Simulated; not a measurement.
# MnAuSb, r2SCAN: a self-consistent calculation at fixed positions

Program: an electronic-structure code (development build), plane waves with its own PAW datasets. The cell is strained, with displaced atoms. It was generated, and needn't be a real material.

## Input

Lengths are in Å, energies in eV and positions fractional. Keys for the starting density, mixing and convergence are left out.

```yaml
crystal:
  lattice:
    - [0.012524, 3.259219, 3.219741]
    - [3.232739, -0.002349, 3.234615]
    - [3.210335, 3.251689, 0.020055]
  atoms:
    - { symbol: Mn, position: [0.464709, 0.455586, 0.560131] }
    - { symbol: Au, position: [0.227719, 0.322892, 0.207812] }
    - { symbol: Sb, position: [0.066246, 0.98025, 0.003523] }
kpoints:
  mp_grid: { grid: [5, 5, 5], shift: [0.0, 0.5, 0.0] }
magnetization:
  spin_polarized: false
scf:
  occupations: { method: fermi_dirac }
  lower_state_search: "off"
hamiltonian:
  pseudopotentials: { kind: paw }
  xc: r2scan
basis:
  ecutwfc: 500
```

## Result

- Free energy: -23562.8807 eV per cell, -7854.2936 eV per atom (its zero depends on the PAW datasets)
- Energy extrapolated to zero smearing: -23562.7785 eV per cell
- Valence electrons: 49
- k-points at the start of the run: 63
- Spin: not polarised

Electrons near each atom are the smooth valence density's integral over a sphere (radii in Å: Mn 1.40, Au 1.40, Sb 1.40). The spheres may overlap, only waves up to 11 Å⁻¹ are summed, and the values aren't ionic charges.

| Atom | Electrons |
|---|---|
| Mn 1 | 14.18 |
| Au 2 | 18.09 |
| Sb 3 | 13.15 |

Long-wave Fourier components of the smooth valence density, as its integral over the cell times exp(-iG·r), in electrons:

| h k l | d, Å | Re | Im |
|---|---|---|---|
| 0 1 0 | 3.744 | -7.00 | -14.3 |
| 1 1 1 | 3.741 | -0.97 | 9.06 |
| 1 0 0 | 3.721 | 0.05 | -20.3 |
| 0 0 1 | 3.710 | 3.13 | -9.11 |
| 1 0 1 | 3.257 | 7.80 | -10.6 |
| 1 1 0 | 3.217 | 6.61 | 6.48 |
| 0 1 1 | 3.215 | 7.86 | 2.25 |
| 1 -1 0 | 2.292 | 21.5 | 0.91 |
| 2 1 1 | 2.291 | 21.7 | -0.85 |
| 0 1 -1 | 2.287 | 19.9 | 0.48 |
| 1 2 1 | 2.287 | 22.0 | -2.17 |
| 1 1 2 | 2.284 | 23.1 | -2.56 |
| 1 0 -1 | 2.262 | 21.6 | 1.16 |
| 1 -1 1 | 1.962 | 3.38 | -4.21 |

This state isn't known to be the ground state.
